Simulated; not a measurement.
# Lu2N6C3, LDA with spin-orbit coupling: a self-consistent calculation at fixed positions

Program: an electronic-structure code (development build), plane waves with its own PAW datasets. The cell matches entry 4332821 of the Crystallography Open Database, at 0.991 times its volume per atom.

## Input

Lengths are in Å, energies in eV and positions fractional. Keys for the starting density, mixing and convergence are left out.

```yaml
crystal:
  lattice:
    - [3.127329, 1.805567, 4.879205]
    - [-3.127329, 1.805567, 4.879205]
    - [0.0, -3.611124, 4.879205]
  atoms:
    - { symbol: Lu, position: [0.1716, 0.1716, 0.1716] }
    - { symbol: Lu, position: [0.8284, 0.8284, 0.8284] }
    - { symbol: "N", position: [0.8193, 0.4075, 0.0093] }
    - { symbol: "N", position: [0.0093, 0.8193, 0.4075] }
    - { symbol: "N", position: [0.4075, 0.0093, 0.8193] }
    - { symbol: "N", position: [0.9907, 0.5925, 0.1807] }
    - { symbol: "N", position: [0.5925, 0.1807, 0.9907] }
    - { symbol: "N", position: [0.1807, 0.9907, 0.5925] }
    - { symbol: C, position: [0.2975, 0.0, 0.7025] }
    - { symbol: C, position: [0.7025, 0.2975, 0.0] }
    - { symbol: C, position: [0.0, 0.7025, 0.2975] }
kpoints:
  mp_grid: { grid: [4, 4, 4], shift: [0.5, 0.5, 0.5] }
magnetization:
  noncollinear: true
  spin_orbit: true
scf:
  occupations: { method: fermi_dirac }
hamiltonian:
  pseudopotentials: { kind: paw_fr }
  xc: lda
basis:
  ecutwfc: 420
```

## Result

- Free energy: -31998.7765 eV per cell, -2908.9797 eV per atom (its zero depends on the PAW datasets)
- Energy extrapolated to zero smearing: -31998.7765 eV per cell
- Valence electrons: 92
- k-points at the start of the run: 10
- Spin: spinor wavefunctions, with every site's spin moment under 0.01 μB

Electrons near each atom are the smooth valence density's integral over a sphere (radii in Å: Lu 1.40, N 1.02, C 1.06). The spheres may overlap, only waves up to 11 Å⁻¹ are summed, and the values aren't ionic charges.

| Atom | Electrons |
|---|---|
| Lu 1 | 23.06 |
| Lu 2 | 23.06 |
| N 3 | 5.40 |
| N 4 | 5.40 |
| N 5 | 5.40 |
| N 6 | 5.40 |
| N 7 | 5.40 |
| N 8 | 5.40 |
| C 9 | 5.32 |
| C 10 | 5.32 |
| C 11 | 5.32 |

Long-wave Fourier components of the smooth valence density, as the integral over the cell of the density times exp(-iG·r), in electrons:

| h k l | d, Å | Re | Im |
|---|---|---|---|
| 0 0 1 | 5.080 | 26.6 | 0.00 |
| 0 1 0 | 5.080 | 26.6 | 0.00 |
| 1 0 0 | 5.080 | 26.6 | 0.00 |
| 1 1 1 | 4.879 | -30.5 | 0.00 |
| 0 1 1 | 4.354 | -23.4 | 0.00 |
| 1 0 1 | 4.354 | -23.4 | 0.00 |
| 1 1 0 | 4.354 | -23.4 | 0.00 |
| 0 1 -1 | 3.127 | 22.9 | -20.3 |
| 1 0 -1 | 3.127 | 22.9 | 20.3 |
| 1 -1 0 | 3.127 | 22.9 | -20.3 |
| 1 1 2 | 3.032 | -10.1 | 0.00 |
| 1 2 1 | 3.032 | -10.1 | 0.00 |
| 2 1 1 | 3.032 | -10.1 | 0.00 |
| 1 1 -1 | 2.663 | 4.49 | 0.00 |

This state isn't known to be the ground state.
